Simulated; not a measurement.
# RbF2H, RPBE: a self-consistent calculation at fixed positions

Program: an electronic-structure code (development build), plane waves with its own PAW datasets. The cell is a known structure type with other elements put in, at an estimated volume, with no exact symmetry. It was generated, and needn't be a real material.

## Input

Lengths are in Å, energies in eV and positions fractional. Keys for the starting density, mixing and convergence are left out.

```yaml
crystal:
  lattice:
    - [0.00413421, -2.11513417, 3.30402928]
    - [1.34454434, -1.6069077, -3.28996052]
    - [5.80477974, -0.01275958, -0.00082763]
  atoms:
    - { symbol: Rb, position: [0.973931, 0.957674, 0.97563] }
    - { symbol: F, position: [0.609222, 0.161648, 0.277738] }
    - { symbol: F, position: [0.374583, 0.820651, 0.760048] }
    - { symbol: H, position: [0.51749, 0.962511, 0.506627] }
kpoints:
  mp_grid: { grid: [5, 6, 4], shift: [0.0, 0.5, 0.0] }
magnetization:
  spin_polarized: false
scf:
  occupations: { method: methfessel_paxton, width: 0.1352 }
  lower_state_search: "off"
hamiltonian:
  pseudopotentials: { kind: paw }
  xc: rpbe
basis:
  ecutwfc: 420
```

## Result

- Free energy: -4913.4650 eV per cell, -1228.3663 eV per atom (its zero depends on the PAW datasets)
- Energy extrapolated to zero smearing: -4913.4650 eV per cell
- Valence electrons: 24
- k-points at the start of the run: 60
- Spin: not polarised

Electrons near each atom are the smooth valence density's integral over a sphere (radii in Å: Rb 1.40, F 0.96, H 0.66). The spheres may overlap, only waves up to 11 Å⁻¹ are summed, and the values aren't ionic charges.

| Atom | Electrons |
|---|---|
| Rb 1 | 7.56 |
| F 2 | 6.71 |
| F 3 | 6.73 |
| H 4 | 0.60 |

Long-wave Fourier components of the smooth valence density, as the integral over the cell of the density times exp(-iG·r), in electrons:

| h k l | d, Å | Re | Im |
|---|---|---|---|
| 0 0 1 | 5.327 | 5.24 | 1.15 |
| 1 0 0 | 3.349 | -4.39 | 0.37 |
| 0 1 1 | 3.335 | -6.61 | 2.52 |
| 1 -1 0 | 3.296 | -6.72 | -0.24 |
| 1 0 1 | 3.146 | 12.8 | 0.76 |
| 0 1 0 | 3.124 | 10.2 | 1.58 |
| 1 -1 -1 | 3.117 | 9.01 | -0.70 |
| 0 0 2 | 2.663 | -6.24 | 3.46 |
| 1 0 -1 | 2.601 | -2.50 | -1.04 |
| 0 1 2 | 2.600 | -0.51 | 2.55 |
| 1 -1 1 | 2.568 | 0.96 | 0.39 |
| 1 0 2 | 2.335 | 8.20 | 0.18 |
| 1 -1 -2 | 2.329 | 10.4 | 0.91 |
| 0 1 -1 | 2.322 | 10.2 | 1.60 |

This state isn't known to be the ground state.
